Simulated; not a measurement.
# CuO2Cr, RPBE with spin-orbit coupling: a self-consistent calculation at fixed positions

Program: an electronic-structure code (development build), plane waves with its own PAW datasets. The cell is strained, with displaced atoms. It was generated, and needn't be a real material.

## Input

Lengths are in Å, energies in eV and positions fractional. Keys for the starting density, mixing and convergence are left out.

```yaml
crystal:
  lattice:
    - [2.878326, 0.000737, 0.014521]
    - [-1.438525, 2.563436, 0.033858]
    - [0.027411, -1.618183, 5.566306]
  atoms:
    - { symbol: Cu, position: [0.023069, 0.024255, 0.014265], spin: 1, spin_axis: [0.00473, -0.27915, 0.96024] }
    - { symbol: O, position: [0.101658, 0.202002, 0.323888] }
    - { symbol: O, position: [0.905113, 0.79255, 0.673411] }
    - { symbol: Cr, position: [0.528313, 0.017707, 0.511522], spin: -3, spin_axis: [0.00473, -0.27915, 0.96024] }
kpoints:
  mp_grid: { grid: [7, 7, 3], shift: [0.0, 0.0, 0.5] }
magnetization:
  noncollinear: true
  spin_orbit: true
scf:
  occupations: { method: fermi_dirac, width: 0.0812 }
hamiltonian:
  pseudopotentials: { kind: paw_fr }
  xc: rpbe
basis:
  ecutwfc: 420
```

## Result

- Free energy: -11151.6995 eV per cell, -2787.9249 eV per atom (its zero depends on the PAW datasets)
- Energy extrapolated to zero smearing: -11151.6994 eV per cell
- Valence electrons: 45
- k-points at the start of the run: 147
- Spin: spinor wavefunctions
- Total spin moment of the cell: about (0.0, 0.8, -2.9) μB

Electrons near each atom are the smooth valence density's integral over a sphere (radii in Å: Cu 1.40, O 0.95, Cr 1.40). The spheres may overlap, only waves up to 11 Å⁻¹ are summed, and the values aren't ionic charges. The spin moments are the program's own, under a smooth weight round each atom that overlaps its neighbours', so an atom can show some of a neighbour's spin and they needn't add up to the total.

| Atom | Electrons | Spin moment (x, y, z), μB |
|---|---|---|
| Cu 1 | 19.16 | 0.00, 0.01, -0.05 |
| O 2 | 5.86 | 0.00, 0.11, -0.38 |
| O 3 | 5.84 | 0.00, 0.14, -0.48 |
| Cr 4 | 14.60 | -0.01, 0.72, -2.47 |

Long-wave Fourier components of the smooth valence density, as its integral over the cell times exp(-iG·r), in electrons:

| h k l | d, Å | Re | Im |
|---|---|---|---|
| 0 0 1 | 5.591 | 0.15 | -0.73 |
| 0 0 2 | 2.796 | 17.7 | -3.89 |
| 0 1 -1 | 2.521 | 10.7 | -0.46 |
| 1 0 0 | 2.491 | 11.3 | -0.58 |
| 1 -1 0 | 2.484 | 11.1 | 0.41 |
| 0 1 0 | 2.473 | 23.2 | -2.86 |
| 1 -1 1 | 2.399 | 22.2 | -2.20 |
| 1 0 -1 | 2.389 | 21.8 | -1.57 |
| 1 0 1 | 2.177 | 12.8 | -4.56 |
| 1 -1 -1 | 2.160 | 13.1 | 1.50 |
| 0 1 -2 | 2.156 | 12.9 | 0.57 |
| 0 1 1 | 2.069 | -1.70 | -1.70 |
| 1 -1 2 | 2.003 | -1.12 | -0.43 |
| 1 0 -2 | 1.986 | -0.94 | 0.83 |

This state isn't known to be the ground state.
